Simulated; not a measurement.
# PbPd2Lu, a composed functional: a self-consistent calculation at fixed positions

Program: an electronic-structure code (development build), plane waves with its own PAW datasets. The cell is a known structure type with other elements put in, at an estimated volume. It was generated, and needn't be a real material.

## Input

Lengths are in Å, energies in eV and positions fractional. Keys for the starting density, mixing and convergence are left out.

```yaml
crystal:
  lattice:
    - [0.0, 3.32349704, 3.32349704]
    - [3.32349704, 0.0, 3.32349704]
    - [3.32349704, 3.32349704, 0.0]
  atoms:
    - { symbol: Pb, position: [0.0, 0.0, 0.0] }
    - { symbol: Pd, position: [0.25, 0.25, 0.25] }
    - { symbol: Pd, position: [0.75, 0.75, 0.75] }
    - { symbol: Lu, position: [0.5, 0.5, 0.5] }
kpoints:
  mp_grid: { grid: [5, 5, 5], shift: [0.0, 0.0, 0.0] }
magnetization:
  spin_polarized: false
scf:
  occupations: { method: fermi_dirac, width: 0.0424 }
  lower_state_search: "off"
hamiltonian:
  pseudopotentials: { kind: paw }
  xc: { exchange: pbe, correlation: lda }
basis:
  ecutwfc: 420
```

## Result

- Free energy: -40869.7331 eV per cell, -10217.4333 eV per atom (its zero depends on the PAW datasets)
- Energy extrapolated to zero smearing: -40869.7266 eV per cell
- Valence electrons: 75
- k-points at the start of the run: 10
- Spin: not polarised

Electrons near each atom are the smooth valence density's integral over a sphere (radii in Å: Pb 1.40, Pd 1.40, Lu 1.40). The spheres may overlap, only waves up to 11 Å⁻¹ are summed, and the values aren't ionic charges.

| Atom | Electrons |
|---|---|
| Pb 1 | 12.27 |
| Pd 2 | 17.46 |
| Pd 3 | 17.46 |
| Lu 4 | 23.01 |

Long-wave Fourier components of the smooth valence density, as its integral over the cell times exp(-iG·r), in electrons:

| h k l | d, Å | Re | Im |
|---|---|---|---|
| 0 1 0 | 3.838 | -10.1 | 0.00 |
| 1 0 0 | 3.838 | -10.1 | 0.00 |
| 1 1 1 | 3.838 | -10.1 | 0.00 |
| 0 0 1 | 3.838 | -10.1 | 0.00 |
| 0 1 1 | 3.324 | 1.22 | 0.00 |
| 1 0 1 | 3.324 | 1.22 | 0.00 |
| 1 1 0 | 3.324 | 1.22 | 0.00 |
| 1 1 2 | 2.350 | 38.5 | 0.00 |
| 1 2 1 | 2.350 | 38.5 | 0.00 |
| 1 -1 0 | 2.350 | 38.5 | 0.00 |
| 2 1 1 | 2.350 | 38.5 | 0.00 |
| 0 1 -1 | 2.350 | 38.5 | 0.00 |
| 1 0 -1 | 2.350 | 38.5 | 0.00 |
| 0 2 1 | 2.004 | -8.31 | 0.00 |

This state isn't known to be the ground state.
